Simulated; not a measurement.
# Mn2P2, r2SCAN: a self-consistent calculation at fixed positions

Program: an electronic-structure code (development build), plane waves with its own PAW datasets. The cell is a known structure type with other elements put in, at an estimated volume. It was generated, and needn't be a real material.

## Input

Lengths are in Å, energies in eV and positions fractional. Keys for the starting density, mixing and convergence are left out.

```yaml
crystal:
  lattice:
    - [0.0, 3.252292, 0.0]
    - [3.252292, 0.0, 0.0]
    - [1.626146, 1.626146, -5.565577]
  atoms:
    - { symbol: Mn, position: [0.0, 0.0, 0.0] }
    - { symbol: Mn, position: [0.75, 0.25, 0.5] }
    - { symbol: P, position: [0.5, 0.5, 0.0] }
    - { symbol: P, position: [0.25, 0.75, 0.5] }
kpoints:
  mp_grid: { grid: [6, 6, 3], shift: [0.0, 0.0, 0.5] }
magnetization:
  spin_polarized: false
scf:
  occupations: { method: fermi_dirac }
  lower_state_search: "off"
hamiltonian:
  pseudopotentials: { kind: paw }
  xc: r2scan
basis:
  ecutwfc: 500
```

## Result

- Free energy: -9323.6808 eV per cell, -2330.9202 eV per atom (its zero depends on the PAW datasets)
- Energy extrapolated to zero smearing: -9323.5371 eV per cell
- Valence electrons: 40
- k-points at the start of the run: 34
- Spin: not polarised

Electrons near each atom are the smooth valence density's integral over a sphere (radii in Å: Mn 1.40, P 1.39). The spheres may overlap, only waves up to 11 Å⁻¹ are summed, and the values aren't ionic charges.

| Atom | Electrons |
|---|---|
| Mn 1 | 14.76 |
| Mn 2 | 14.76 |
| P 3 | 4.74 |
| P 4 | 4.74 |

Long-wave Fourier components of the smooth valence density, as the integral over the cell of the density times exp(-iG·r), in electrons:

| h k l | d, Å | Re | Im |
|---|---|---|---|
| 0 1 0 | 3.122 | 8.79 | -8.79 |
| 0 1 1 | 3.122 | 8.79 | 8.79 |
| 1 0 0 | 3.122 | 8.79 | 8.79 |
| 1 0 1 | 3.122 | 8.79 | -8.79 |
| 0 0 2 | 2.783 | 22.9 | 0.00 |
| 0 1 2 | 2.446 | 8.04 | -8.04 |
| 0 1 -1 | 2.446 | 8.04 | 8.04 |
| 1 0 2 | 2.446 | 8.04 | 8.04 |
| 1 0 -1 | 2.446 | 8.04 | -8.04 |
| 1 1 0 | 2.125 | 16.7 | 0.00 |
| 1 1 2 | 2.125 | 16.7 | 0.00 |
| 1 -1 1 | 2.125 | 16.7 | 0.00 |
| 1 -1 -1 | 2.125 | 16.7 | 0.00 |
| 0 1 3 | 1.837 | 6.70 | 6.70 |

This state isn't known to be the ground state. Spin polarisation was switched off, and a magnetic state may lie much lower.
